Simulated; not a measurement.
# ScSe, HSE06: a self-consistent calculation at fixed positions

Program: an electronic-structure code (development build), plane waves with its own PAW datasets. The cell is a known structure type with other elements put in, at an estimated volume. It was generated, and needn't be a real material.

## Input

Lengths are in Å, energies in eV and positions fractional. Keys for the starting density, mixing and convergence are left out.

```yaml
crystal:
  lattice:
    - [0.0, 2.697961, 2.697961]
    - [2.697961, 0.0, 2.697961]
    - [2.697961, 2.697961, 0.0]
  atoms:
    - { symbol: Sc, position: [0.5, 0.5, 0.5] }
    - { symbol: Se, position: [0.0, 0.0, 0.0] }
kpoints:
  mp_grid: { grid: [4, 4, 4], shift: [0, 0, 0] }
magnetization:
  spin_polarized: false
scf:
  occupations: { method: fermi_dirac }
hamiltonian:
  pseudopotentials: { kind: paw }
  xc: hse06
basis:
  ecutwfc: 420
```

## Result

The hybrid ran on the mesh above. Its free energy and density were then corrected to a 6×6×6 mesh, by adding the change that a PBE run showed between the two meshes.

- Free energy: -7609.9016 eV per cell, -3804.9508 eV per atom (its zero depends on the PAW datasets)
- Valence electrons: 27
- k-points at the start of the run: 8
- Spin: not polarised

Electrons near each atom are the smooth valence density's integral over a sphere (radii in Å: Sc 1.40, Se 1.40). The spheres may overlap, only waves up to 11 Å⁻¹ are summed, and the values aren't ionic charges.

| Atom | Electrons |
|---|---|
| Sc 1 | 9.62 |
| Se 2 | 15.34 |

Long-wave Fourier components of the smooth valence density, as its integral over the cell times exp(-iG·r), in electrons:

| h k l | d, Å | Re | Im |
|---|---|---|---|
| 0 0 1 | 3.115 | 4.71 | 0.00 |
| 0 1 0 | 3.115 | 4.71 | 0.00 |
| 1 0 0 | 3.115 | 4.71 | 0.00 |
| 1 1 1 | 3.115 | 4.71 | 0.00 |
| 0 1 1 | 2.698 | 15.8 | 0.00 |
| 1 0 1 | 2.698 | 15.8 | 0.00 |
| 1 1 0 | 2.698 | 15.8 | 0.00 |
| 0 1 -1 | 1.908 | 11.2 | 0.00 |
| 1 0 -1 | 1.908 | 11.2 | 0.00 |
| 1 1 2 | 1.908 | 11.2 | 0.00 |
| 1 2 1 | 1.908 | 11.2 | 0.00 |
| 1 -1 0 | 1.908 | 11.2 | 0.00 |
| 2 1 1 | 1.908 | 11.2 | 0.00 |
| 0 1 2 | 1.627 | 3.27 | 0.00 |

This state isn't known to be the ground state.
